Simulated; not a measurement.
# Br8Ta2, PBE: a self-consistent calculation at fixed positions

Program: an electronic-structure code (development build), plane waves with its own PAW datasets. The cell is a known structure type with other elements put in, then strained and with its atoms displaced. It was generated, and needn't be a real material.

## Input

Lengths are in Å, energies in eV and positions fractional. Keys for the starting density, mixing and convergence are left out.

```yaml
crystal:
  lattice:
    - [0.080427, 7.167757, -0.017913]
    - [5.94189, -3.513257, 0.108988]
    - [-0.614394, 3.593482, -6.200519]
  atoms:
    - { symbol: Br, position: [0.190107, 0.21862, 0.845087] }
    - { symbol: Br, position: [0.806007, 0.785902, 0.167274] }
    - { symbol: Br, position: [0.287511, 0.760577, 0.193076] }
    - { symbol: Br, position: [0.717422, 0.243866, 0.808657] }
    - { symbol: Br, position: [0.278207, 0.738214, 0.698776] }
    - { symbol: Br, position: [0.241574, 0.256258, 0.291658] }
    - { symbol: Br, position: [0.72979, 0.259149, 0.301367] }
    - { symbol: Br, position: [0.778971, 0.746561, 0.697457] }
    - { symbol: Ta, position: [0.282281, 0.002882, 0.988561] }
    - { symbol: Ta, position: [0.730293, 0.000782, 0.998009] }
kpoints:
  mp_grid: { grid: [3, 3, 3], shift: [0.0, 0.5, 0.0] }
magnetization:
  spin_polarized: false
scf:
  occupations: { method: fermi_dirac, width: 0.0376 }
  lower_state_search: "off"
hamiltonian:
  pseudopotentials: { kind: paw }
  xc: pbe
basis:
  ecutwfc: 420
```

## Result

- Free energy: -42136.9114 eV per cell, -4213.6911 eV per atom (its zero depends on the PAW datasets)
- Energy extrapolated to zero smearing: -42136.9114 eV per cell
- Valence electrons: 82
- k-points at the start of the run: 14
- Spin: not polarised

Electrons near each atom are the smooth valence density's integral over a sphere (radii in Å: Br 1.40, Ta 1.40). The spheres may overlap, only waves up to 11 Å⁻¹ are summed, and the values aren't ionic charges.

| Atom | Electrons |
|---|---|
| Br 1 | 6.22 |
| Br 2 | 6.18 |
| Br 3 | 6.18 |
| Br 4 | 6.21 |
| Br 5 | 6.29 |
| Br 6 | 6.28 |
| Br 7 | 6.26 |
| Br 8 | 6.28 |
| Ta 9 | 11.53 |
| Ta 10 | 11.49 |

Long-wave Fourier components of the smooth valence density, as its integral over the cell times exp(-iG·r), in electrons:

| h k l | d, Å | Re | Im |
|---|---|---|---|
| 0 0 1 | 6.180 | 24.6 | 0.49 |
| 0 1 0 | 5.937 | 23.0 | -0.29 |
| 1 0 0 | 5.677 | -2.27 | 0.19 |
| 1 -1 1 | 5.601 | -0.93 | -0.08 |
| 1 0 1 | 5.416 | -2.75 | -0.02 |
| 1 -1 0 | 5.311 | -2.96 | 0.14 |
| 0 1 -1 | 4.569 | 21.4 | -1.38 |
| 0 1 1 | 4.042 | 17.0 | -0.28 |
| 2 -1 1 | 3.583 | -14.7 | 1.29 |
| 1 0 -1 | 3.528 | -1.15 | -0.54 |
| 1 -1 2 | 3.521 | 0.55 | -0.28 |
| 1 1 0 | 3.464 | -1.74 | 0.34 |
| 1 -2 1 | 3.402 | -0.81 | 0.19 |
| 1 0 2 | 3.342 | -0.31 | -0.20 |

This state isn't known to be the ground state.
